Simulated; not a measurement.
# Sm2BiTbO6, r2SCAN +U: a self-consistent calculation at fixed positions

Program: an electronic-structure code (development build), plane waves with its own PAW datasets. The cell is a known structure type with other elements put in, at an estimated volume. It was generated, and needn't be a real material.

## Input

Lengths are in Å, energies in eV and positions fractional. Keys for the starting density, mixing and convergence are left out.

```yaml
crystal:
  lattice:
    - [0.0, 4.166699, 4.166699]
    - [4.166699, 0.0, 4.166699]
    - [4.166699, 4.166699, 0.0]
  atoms:
    - { symbol: Sm, position: [0.25, 0.25, 0.25], spin: -5.0 }
    - { symbol: Sm, position: [0.75, 0.75, 0.75], spin: -5.0 }
    - { symbol: Bi, position: [0.0, 0.0, 0.0] }
    - { symbol: Tb, position: [0.5, 0.5, 0.5], spin: 6.0 }
    - { symbol: O, position: [0.754, 0.246, 0.246] }
    - { symbol: O, position: [0.246, 0.754, 0.246] }
    - { symbol: O, position: [0.246, 0.754, 0.754] }
    - { symbol: O, position: [0.754, 0.246, 0.754] }
    - { symbol: O, position: [0.246, 0.246, 0.754] }
    - { symbol: O, position: [0.754, 0.754, 0.246] }
kpoints:
  mp_grid: { grid: [4, 4, 4], shift: [0.0, 0.0, 0.0] }
magnetization:
  spin_polarized: true
scf:
  occupations: { method: tetrahedron }
hamiltonian:
  pseudopotentials: { kind: paw }
  xc: r2scan
  hubbard:
    projectors: all-electron-ortho-atomic
    sites:
      - { species: Sm, l: f, u_eff: 7.09 }
      - { species: Tb, l: f, u_eff: 5.12 }
    double_counting: amf
basis:
  ecutwfc: 500
```

## Result

- Free energy: -42328.9234 eV per cell, -4232.8923 eV per atom (its zero depends on the PAW datasets)
- Valence electrons: 102
- k-points at the start of the run: 36 (the crystal's symmetry wasn't imposed)
- Spin: collinear, with every site's spin moment under 0.01 μB

Electrons near each atom are the smooth valence density's integral over a sphere (radii in Å: Sm 1.40, Bi 1.40, Tb 1.40, O 0.95). The spheres may overlap, only waves up to 11 Å⁻¹ are summed, and the values aren't ionic charges.

| Atom | Electrons |
|---|---|
| Sm 1 | 13.72 |
| Sm 2 | 13.72 |
| Bi 3 | 13.43 |
| Tb 4 | 17.40 |
| O 5 | 5.77 |
| O 6 | 5.77 |
| O 7 | 5.77 |
| O 8 | 5.77 |
| O 9 | 5.77 |
| O 10 | 5.77 |

Long-wave Fourier components of the smooth valence density, as its integral over the cell times exp(-iG·r), in electrons:

| h k l | d, Å | Re | Im |
|---|---|---|---|
| 0 0 1 | 4.811 | -3.20 | 0.00 |
| 0 1 0 | 4.811 | -3.20 | 0.00 |
| 1 0 0 | 4.811 | -3.20 | 0.00 |
| 1 1 1 | 4.811 | -3.20 | 0.00 |
| 0 1 1 | 4.167 | 12.4 | 0.00 |
| 1 0 1 | 4.167 | 12.4 | 0.00 |
| 1 1 0 | 4.167 | 12.4 | 0.00 |
| 1 2 1 | 2.946 | 27.5 | 0.00 |
| 2 1 1 | 2.946 | 27.5 | 0.00 |
| 0 1 -1 | 2.946 | 27.5 | 0.00 |
| 1 0 -1 | 2.946 | 27.5 | 0.00 |
| 1 1 2 | 2.946 | 27.5 | 0.00 |
| 1 -1 0 | 2.946 | 27.5 | 0.00 |
| 0 1 2 | 2.513 | -3.75 | 0.00 |

This state isn't known to be the ground state. An open f shell has many self-consistent states, and a run often ends in a higher one.
